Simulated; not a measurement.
# W2Al2B2, r2SCAN: a self-consistent calculation at fixed positions

Program: an electronic-structure code (development build), plane waves with its own PAW datasets. The cell is strained, with displaced atoms. It was generated, and needn't be a real material.

## Input

Lengths are in Å, energies in eV and positions fractional. Keys for the starting density, mixing and convergence are left out.

```yaml
crystal:
  lattice:
    - [3.255781, 0.057447, 0.068929]
    - [1.503133, -6.772628, 0.23023]
    - [-0.066785, 0.087339, -3.120478]
  atoms:
    - { symbol: W, position: [0.866546, 0.187968, 0.739633] }
    - { symbol: W, position: [0.092737, 0.822664, 0.231615] }
    - { symbol: Al, position: [0.325407, 0.394817, 0.269749] }
    - { symbol: Al, position: [0.675953, 0.603272, 0.75274] }
    - { symbol: B, position: [0.481699, 0.070394, 0.26628] }
    - { symbol: B, position: [0.558815, 0.922094, 0.738572] }
kpoints:
  mp_grid: { grid: [6, 3, 6], shift: [0.5, 0.0, 0.0] }
magnetization:
  spin_polarized: false
scf:
  occupations: { method: fermi_dirac }
  lower_state_search: "off"
hamiltonian:
  pseudopotentials: { kind: paw }
  xc: r2scan
basis:
  ecutwfc: 500
```

## Result

- Free energy: -22189.6810 eV per cell, -3698.2802 eV per atom (its zero depends on the PAW datasets)
- Energy extrapolated to zero smearing: -22189.6667 eV per cell
- Valence electrons: 40
- k-points at the start of the run: 54
- Spin: not polarised

Electrons near each atom are the smooth valence density's integral over a sphere (radii in Å: W 1.40, Al 1.40, B 1.15). The spheres may overlap, only waves up to 11 Å⁻¹ are summed, and the values aren't ionic charges.

| Atom | Electrons |
|---|---|
| W 1 | 12.86 |
| W 2 | 12.82 |
| Al 3 | 2.73 |
| Al 4 | 2.69 |
| B 5 | 3.37 |
| B 6 | 3.34 |

Long-wave Fourier components of the smooth valence density, as its integral over the cell times exp(-iG·r), in electrons:

| h k l | d, Å | Re | Im |
|---|---|---|---|
| 0 1 0 | 6.790 | 11.0 | -0.26 |
| 0 2 0 | 3.395 | -8.76 | 0.84 |
| 1 0 0 | 3.190 | 8.29 | 1.96 |
| 1 1 0 | 3.136 | 11.0 | 1.70 |
| 0 0 1 | 3.114 | 0.05 | 0.05 |
| 0 1 -1 | 2.895 | -11.1 | 1.71 |
| 0 1 1 | 2.771 | 10.6 | 0.76 |
| 1 -1 0 | 2.690 | -4.88 | -0.35 |
| 1 2 0 | 2.595 | -1.46 | 0.12 |
| 0 2 -1 | 2.364 | -6.76 | 1.35 |
| 1 1 -1 | 2.274 | -4.22 | -0.01 |
| 0 3 0 | 2.263 | -8.91 | 0.94 |
| 1 0 -1 | 2.262 | 7.21 | 0.20 |
| 0 2 1 | 2.232 | 5.60 | 0.12 |

This state isn't known to be the ground state.
